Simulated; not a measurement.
# Mg8Tm4, PBE: a self-consistent calculation at fixed positions

Program: an electronic-structure code (development build), plane waves with its own PAW datasets. The cell is a known structure type with other elements put in, then strained and with its atoms displaced. It was generated, and needn't be a real material.

## Input

Lengths are in Å, energies in eV and positions fractional. Keys for the starting density, mixing and convergence are left out.

```yaml
crystal:
  lattice:
    - [6.217998, -0.028381, 0.010681]
    - [-3.133578, 5.496464, 0.0386]
    - [0.017305, 0.082207, 10.053242]
  atoms:
    - { symbol: Mg, position: [0.785276, 0.644261, 0.251469] }
    - { symbol: Mg, position: [0.204498, 0.85364, 0.761742] }
    - { symbol: Mg, position: [0.326486, 0.158382, 0.255889] }
    - { symbol: Mg, position: [0.163004, 0.347377, 0.748851] }
    - { symbol: Mg, position: [0.842344, 0.164357, 0.254832] }
    - { symbol: Mg, position: [0.659765, 0.828803, 0.744224] }
    - { symbol: Tm, position: [0.334134, 0.675619, 0.050157] }
    - { symbol: Tm, position: [0.643188, 0.303751, 0.538701] }
    - { symbol: Tm, position: [0.363504, 0.699993, 0.435733] }
    - { symbol: Tm, position: [0.671454, 0.339383, 0.951416] }
    - { symbol: Mg, position: [0.021364, 0.019328, 0.000334] }
    - { symbol: Mg, position: [0.02169, 0.01534, 0.496842] }
kpoints:
  mp_grid: { grid: [4, 4, 2], shift: [0.5, 0.0, 0.0] }
magnetization:
  spin_polarized: false
scf:
  occupations: { method: fermi_dirac }
  lower_state_search: "off"
hamiltonian:
  pseudopotentials: { kind: paw }
  xc: pbe
basis:
  ecutwfc: 420
```

## Result

- Free energy: -67037.1814 eV per cell, -5586.4318 eV per atom (its zero depends on the PAW datasets)
- Energy extrapolated to zero smearing: -67036.3550 eV per cell
- Valence electrons: 172
- k-points at the start of the run: 16
- Spin: not polarised

Electrons near each atom are the smooth valence density's integral over a sphere (radii in Å: Mg 1.40, Tm 1.40). The spheres may overlap, only waves up to 11 Å⁻¹ are summed, and the values aren't ionic charges.

| Atom | Electrons |
|---|---|
| Mg 1 | 8.86 |
| Mg 2 | 8.88 |
| Mg 3 | 8.92 |
| Mg 4 | 8.86 |
| Mg 5 | 8.89 |
| Mg 6 | 8.86 |
| Tm 7 | 20.76 |
| Tm 8 | 20.76 |
| Tm 9 | 20.76 |
| Tm 10 | 20.75 |
| Mg 11 | 8.87 |
| Mg 12 | 8.89 |

Long-wave Fourier components of the smooth valence density, as its integral over the cell times exp(-iG·r), in electrons:

| h k l | d, Å | Re | Im |
|---|---|---|---|
| 0 0 1 | 10.052 | -0.13 | -3.79 |
| 0 1 0 | 5.482 | -6.70 | -1.30 |
| 1 -1 0 | 5.430 | -15.6 | 1.21 |
| 1 0 0 | 5.388 | -22.7 | -1.90 |
| 0 0 2 | 5.026 | 28.5 | 6.85 |
| 0 1 1 | 4.846 | 0.42 | 2.88 |
| 1 -1 -1 | 4.787 | -6.29 | 1.24 |
| 0 1 -1 | 4.780 | -13.2 | 1.32 |
| 1 0 1 | 4.771 | 2.01 | 0.12 |
| 1 -1 1 | 4.768 | 5.23 | -2.12 |
| 1 0 -1 | 4.727 | 9.16 | -3.49 |
| 0 1 2 | 3.735 | -16.5 | -4.50 |
| 1 -1 -2 | 3.697 | -22.7 | -3.58 |
| 1 0 2 | 3.696 | -20.7 | -0.33 |

This state isn't known to be the ground state.
